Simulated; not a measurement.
# SMg, LC-ωPBE: a self-consistent calculation at fixed positions

Program: an electronic-structure code (development build), plane waves with its own PAW datasets. The system is an isolated atom, molecule or cluster in a periodic box.

## Input

Lengths are in Å, energies in eV and positions fractional. Keys for the starting density, mixing and convergence are left out.

```yaml
crystal:
  lattice:
    - [13.371741, 0.0, 0.0]
    - [0.0, 13.371741, 0.0]
    - [0.0, 0.0, 13.371741]
  atoms:
    - { symbol: S, position: [0.5, 0.5, 0.411010133], spin: 2.0 }
    - { symbol: Mg, position: [0.5, 0.5, 0.588989867] }
kpoints:
  mp_grid: { grid: [1, 1, 1], shift: [0, 0, 0] }
magnetization:
  spin_polarized: true
scf:
  occupations: { method: fermi_dirac }
hamiltonian:
  pseudopotentials: { kind: paw }
  xc: lc_wpbe
basis:
  ecutwfc: 420
```

## Result

- Free energy: -2826.0060 eV per cell, -1413.0030 eV per atom (its zero depends on the PAW datasets)
- Energy extrapolated to zero smearing: -2826.0060 eV per cell
- Valence electrons: 16
- k-points at the start of the run: 1
- Spin: collinear
- Total spin moment of the cell: about 2.0 μB

Electrons near each atom are the smooth valence density's integral over a sphere (radii in Å: S 1.32, Mg 1.40). The spheres may overlap, only waves up to 11 Å⁻¹ are summed, and the values aren't ionic charges. The spin moments are the program's own, from other spheres that don't overlap.

| Atom | Electrons | Spin moment, μB |
|---|---|---|
| S 1 | 5.04 | 0.63 |
| Mg 2 | 8.75 | 0.15 |

Long-wave Fourier components of the smooth valence density, as its integral over the cell times exp(-iG·r), in electrons:

| h k l | d, Å | Re | Im |
|---|---|---|---|
| 0 0 1 | 13.372 | -13.1 | 1.81 |
| 0 1 0 | 13.372 | -15.5 | 0.00 |
| 1 0 0 | 13.372 | -15.5 | 0.00 |
| 0 1 1 | 9.455 | 12.7 | -1.83 |
| 0 1 -1 | 9.455 | 12.7 | 1.83 |
| 1 0 1 | 9.455 | 12.6 | -1.86 |
| 1 0 -1 | 9.455 | 12.6 | 1.86 |
| 1 1 0 | 9.455 | 15.0 | 0.00 |
| 1 -1 0 | 9.455 | 15.0 | 0.00 |
| 1 1 1 | 7.720 | -12.3 | 1.89 |
| 1 1 -1 | 7.720 | -12.3 | -1.89 |
| 1 -1 1 | 7.720 | -12.3 | 1.89 |
| 1 -1 -1 | 7.720 | -12.3 | -1.89 |
| 0 0 2 | 6.686 | 6.06 | -3.10 |

This state isn't known to be the ground state.
